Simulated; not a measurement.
# I2Cd2O8H2, a composed functional: a self-consistent calculation at fixed positions

Program: an electronic-structure code (development build), plane waves with its own PAW datasets. The cell is a known structure type with other elements put in, then strained and with its atoms displaced. It was generated, and needn't be a real material.

## Input

Lengths are in Å, energies in eV and positions fractional. Keys for the starting density, mixing and convergence are left out.

```yaml
crystal:
  lattice:
    - [4.878284, -0.00157, 0.005661]
    - [2.441028, -5.859954, 0.006788]
    - [-0.005472, 0.004457, -6.597852]
  atoms:
    - { symbol: I, position: [0.782223, 0.383658, 0.63919] }
    - { symbol: I, position: [0.175651, 0.599663, 0.138177] }
    - { symbol: Cd, position: [0.474081, 0.991504, 0.888838] }
    - { symbol: Cd, position: [0.451769, 0.999193, 0.401322] }
    - { symbol: O, position: [0.722775, 0.116629, 0.643415] }
    - { symbol: O, position: [0.793807, 0.881107, 0.149666] }
    - { symbol: O, position: [0.043341, 0.320908, 0.413782] }
    - { symbol: O, position: [0.353778, 0.674109, 0.935442] }
    - { symbol: O, position: [0.57274, 0.328705, 0.433001] }
    - { symbol: O, position: [0.880313, 0.689594, 0.917228] }
    - { symbol: O, position: [0.189483, 0.173894, 0.133181] }
    - { symbol: O, position: [0.376717, 0.817115, 0.642085] }
    - { symbol: H, position: [0.034428, 0.330741, 0.136079] }
    - { symbol: H, position: [0.372843, 0.669576, 0.647106] }
kpoints:
  mp_grid: { grid: [4, 3, 3], shift: [0.0, 0.0, 0.0] }
magnetization:
  spin_polarized: false
scf:
  occupations: { method: fermi_dirac }
  lower_state_search: "off"
hamiltonian:
  pseudopotentials: { kind: paw }
  xc:
    exchange: { pbe: { weight: 1.0, kappa: 0.795, mu: 0.1762 } }
    correlation: pbesol
basis:
  ecutwfc: 420
```

## Result

- Free energy: -35954.2224 eV per cell, -2568.1587 eV per atom (its zero depends on the PAW datasets)
- Energy extrapolated to zero smearing: -35954.1163 eV per cell
- Valence electrons: 124
- k-points at the start of the run: 19
- Spin: not polarised

Electrons near each atom are the smooth valence density's integral over a sphere (radii in Å: I 1.40, Cd 1.40, O 0.95, H 0.66). The spheres may overlap, only waves up to 11 Å⁻¹ are summed, and the values aren't ionic charges.

| Atom | Electrons |
|---|---|
| I 1 | 15.95 |
| I 2 | 15.69 |
| Cd 3 | 18.87 |
| Cd 4 | 18.82 |
| O 5 | 5.72 |
| O 6 | 5.58 |
| O 7 | 5.67 |
| O 8 | 5.78 |
| O 9 | 5.72 |
| O 10 | 5.62 |
| O 11 | 5.78 |
| O 12 | 5.87 |
| H 13 | 1.02 |
| H 14 | 1.14 |

Long-wave Fourier components of the smooth valence density, as its integral over the cell times exp(-iG·r), in electrons:

| h k l | d, Å | Re | Im |
|---|---|---|---|
| 0 0 1 | 6.598 | -0.58 | 1.07 |
| 0 1 0 | 5.859 | 15.8 | 0.30 |
| 1 1 0 | 4.505 | -22.8 | -7.02 |
| 1 0 0 | 4.503 | -23.4 | -5.13 |
| 0 1 -1 | 4.384 | -1.25 | 23.3 |
| 0 1 1 | 4.378 | -0.65 | 26.6 |
| 1 1 -1 | 3.724 | -24.6 | 6.62 |
| 1 0 -1 | 3.721 | 26.0 | -4.40 |
| 1 0 1 | 3.717 | -9.92 | -24.6 |
| 1 1 1 | 3.716 | 5.87 | 26.8 |
| 0 0 2 | 3.299 | 10.1 | 2.27 |
| 1 2 0 | 3.050 | -45.3 | -7.73 |
| 1 -1 0 | 3.048 | -43.9 | 0.41 |
| 0 2 0 | 2.930 | 14.5 | 2.14 |

This state isn't known to be the ground state.
